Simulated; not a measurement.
# I2Si2La2, r2SCAN: a self-consistent calculation at fixed positions

Program: an electronic-structure code (development build), plane waves with its own PAW datasets. The cell is a known structure type with other elements put in, at an estimated volume. It was generated, and needn't be a real material.

## Input

Lengths are in Å, energies in eV and positions fractional. Keys for the starting density, mixing and convergence are left out.

```yaml
crystal:
  lattice:
    - [4.250925, 0.0, 0.0]
    - [0.0, 4.250925, 0.0]
    - [0.0, 0.0, 9.808024]
  atoms:
    - { symbol: I, position: [0.0, 0.5, 0.669] }
    - { symbol: I, position: [0.5, 0.0, 0.331] }
    - { symbol: Si, position: [0.0, 0.0, 0.0] }
    - { symbol: Si, position: [0.5, 0.5, 0.0] }
    - { symbol: La, position: [0.0, 0.5, 0.121] }
    - { symbol: La, position: [0.5, 0.0, 0.879] }
kpoints:
  mp_grid: { grid: [4, 4, 2], shift: [0.5, 0.5, 0.0] }
magnetization:
  spin_polarized: false
scf:
  occupations: { method: methfessel_paxton, width: 0.0188 }
  lower_state_search: "off"
hamiltonian:
  pseudopotentials: { kind: paw }
  xc: r2scan
basis:
  ecutwfc: 500
```

## Result

- Free energy: -28860.1565 eV per cell, -4810.0261 eV per atom (its zero depends on the PAW datasets)
- Energy extrapolated to zero smearing: -28860.1567 eV per cell
- Valence electrons: 64
- k-points at the start of the run: 6
- Spin: not polarised

Electrons near each atom are the smooth valence density's integral over a sphere (radii in Å: I 1.40, Si 1.40, La 1.40). The spheres may overlap, only waves up to 11 Å⁻¹ are summed, and the values aren't ionic charges.

| Atom | Electrons |
|---|---|
| I 1 | 15.06 |
| I 2 | 15.06 |
| Si 3 | 4.15 |
| Si 4 | 4.15 |
| La 5 | 8.84 |
| La 6 | 8.84 |

Long-wave Fourier components of the smooth valence density, as its integral over the cell times exp(-iG·r), in electrons:

| h k l | d, Å | Re | Im |
|---|---|---|---|
| 0 0 1 | 9.808 | 5.73 | 0.00 |
| 0 0 2 | 4.904 | -8.27 | 0.00 |
| 0 1 1 | 3.900 | 0.00 | -13.5 |
| 0 1 -1 | 3.900 | 0.00 | 13.5 |
| 1 0 1 | 3.900 | 0.00 | 13.5 |
| 1 0 -1 | 3.900 | 0.00 | -13.5 |
| 0 0 3 | 3.269 | 18.6 | 0.00 |
| 0 1 2 | 3.212 | 0.00 | 27.2 |
| 0 1 -2 | 3.212 | 0.00 | -27.2 |
| 1 0 2 | 3.212 | 0.00 | -27.2 |
| 1 0 -2 | 3.212 | 0.00 | 27.2 |
| 1 1 0 | 3.006 | -26.0 | 0.00 |
| 1 -1 0 | 3.006 | -26.0 | 0.00 |
| 1 1 1 | 2.874 | 5.93 | 0.00 |

This state isn't known to be the ground state.
